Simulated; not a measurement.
# O2Na5SPt, PBE: a self-consistent calculation at fixed positions

Program: an electronic-structure code (development build), plane waves with its own PAW datasets. The cell is a known structure type with other elements put in, at an estimated volume. It was generated, and needn't be a real material.

## Input

Lengths are in Å, energies in eV and positions fractional. Keys for the starting density, mixing and convergence are left out.

```yaml
crystal:
  lattice:
    - [4.572435, 0.0, 0.0]
    - [0.0, 4.572435, 0.0]
    - [0.0, 0.0, 8.124592]
  atoms:
    - { symbol: O, position: [0.0, 0.0, 0.2191] }
    - { symbol: O, position: [0.0, 0.0, 0.7809] }
    - { symbol: Na, position: [0.0, 0.5, 0.2575] }
    - { symbol: Na, position: [0.5, 0.0, 0.2575] }
    - { symbol: Na, position: [0.0, 0.5, 0.7425] }
    - { symbol: Na, position: [0.5, 0.0, 0.7425] }
    - { symbol: S, position: [0.5, 0.5, 0.5] }
    - { symbol: Na, position: [0.0, 0.0, 0.5] }
    - { symbol: Pt, position: [0.0, 0.0, 0.0] }
kpoints:
  mp_grid: { grid: [4, 4, 3], shift: [0.0, 0.0, 0.5] }
magnetization:
  spin_polarized: false
scf:
  occupations: { method: methfessel_paxton, width: 0.1544 }
  lower_state_search: "off"
hamiltonian:
  pseudopotentials: { kind: paw }
  xc: pbe
basis:
  ecutwfc: 420
```

## Result

- Free energy: -21995.2422 eV per cell, -2443.9158 eV per atom (its zero depends on the PAW datasets)
- Energy extrapolated to zero smearing: -21995.2303 eV per cell
- Valence electrons: 81
- k-points at the start of the run: 12
- Spin: not polarised

Electrons near each atom are the smooth valence density's integral over a sphere (radii in Å: O 0.95, Na 1.40, S 1.32, Pt 1.40). The spheres may overlap, only waves up to 11 Å⁻¹ are summed, and the values aren't ionic charges.

| Atom | Electrons |
|---|---|
| O 1 | 5.81 |
| O 2 | 5.81 |
| Na 3 | 8.38 |
| Na 4 | 8.38 |
| Na 5 | 8.38 |
| Na 6 | 8.38 |
| S 7 | 5.26 |
| Na 8 | 8.37 |
| Pt 9 | 17.86 |

Long-wave Fourier components of the smooth valence density, as its integral over the cell times exp(-iG·r), in electrons:

| h k l | d, Å | Re | Im |
|---|---|---|---|
| 0 0 1 | 8.125 | 3.43 | 0.00 |
| 0 1 0 | 4.572 | 28.4 | 0.00 |
| 1 0 0 | 4.572 | 28.4 | 0.00 |
| 0 0 2 | 4.062 | -14.1 | 0.00 |
| 0 1 1 | 3.985 | 12.0 | 0.00 |
| 0 1 -1 | 3.985 | 12.0 | 0.00 |
| 1 0 1 | 3.985 | 12.0 | 0.00 |
| 1 0 -1 | 3.985 | 12.0 | 0.00 |
| 1 1 0 | 3.233 | 3.37 | 0.00 |
| 1 -1 0 | 3.233 | 3.37 | 0.00 |
| 0 1 2 | 3.037 | 6.37 | 0.00 |
| 0 1 -2 | 3.037 | 6.37 | 0.00 |
| 1 0 2 | 3.037 | 6.37 | 0.00 |
| 1 0 -2 | 3.037 | 6.37 | 0.00 |

This state isn't known to be the ground state.
